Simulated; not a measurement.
# ZrBr, a composed functional: a self-consistent calculation at fixed positions

Program: an electronic-structure code (development build), plane waves with its own PAW datasets. The cell is a known structure type with other elements put in, then strained and with its atoms displaced. It was generated, and needn't be a real material.

## Input

Lengths are in Å, energies in eV and positions fractional. Keys for the starting density, mixing and convergence are left out.

```yaml
crystal:
  lattice:
    - [4.010907, 0.006706, -0.049727]
    - [0.006706, 3.799874, -0.078362]
    - [-0.049727, -0.078362, 3.752594]
  atoms:
    - { symbol: Zr, position: [0.48242, 0.648979, 0.638121] }
    - { symbol: Br, position: [0.988225, 0.030532, 0.089717] }
kpoints:
  mp_grid: { grid: [5, 5, 5], shift: [0.0, 0.5, 0.5] }
magnetization:
  spin_polarized: false
scf:
  occupations: { method: fermi_dirac }
  lower_state_search: "off"
hamiltonian:
  pseudopotentials: { kind: paw }
  xc: { exchange: { pbe: 0.33, rpbe: 0.67 }, correlation: pbe }
basis:
  ecutwfc: 420
```

## Result

- Free energy: -6975.3090 eV per cell, -3487.6545 eV per atom (its zero depends on the PAW datasets)
- Energy extrapolated to zero smearing: -6975.2453 eV per cell
- Valence electrons: 19
- k-points at the start of the run: 63
- Spin: not polarised

Electrons near each atom are the smooth valence density's integral over a sphere (radii in Å: Zr 1.40, Br 1.40). The spheres may overlap, only waves up to 11 Å⁻¹ are summed, and the values aren't ionic charges.

| Atom | Electrons |
|---|---|
| Zr 1 | 9.76 |
| Br 2 | 6.03 |

Long-wave Fourier components of the smooth valence density, as its integral over the cell times exp(-iG·r), in electrons:

| h k l | d, Å | Re | Im |
|---|---|---|---|
| 1 0 0 | 4.010 | -3.53 | -0.55 |
| 0 1 0 | 3.797 | -0.43 | 5.18 |
| 0 0 1 | 3.749 | -1.37 | 3.48 |
| 1 0 -1 | 2.774 | 4.89 | 5.85 |
| 1 1 0 | 2.761 | 5.94 | -4.18 |
| 1 -1 0 | 2.754 | 4.91 | 5.19 |
| 0 1 -1 | 2.725 | 7.31 | 0.47 |
| 1 0 1 | 2.704 | 5.75 | -4.62 |
| 0 1 1 | 2.614 | 0.35 | -6.15 |
| 1 1 -1 | 2.276 | -2.76 | 0.42 |
| 1 -1 1 | 2.233 | -2.60 | -1.05 |
| 1 -1 -1 | 2.206 | 2.08 | -2.67 |
| 1 1 1 | 2.174 | 1.31 | 2.94 |
| 2 0 0 | 2.005 | 4.13 | 0.87 |

This state isn't known to be the ground state.
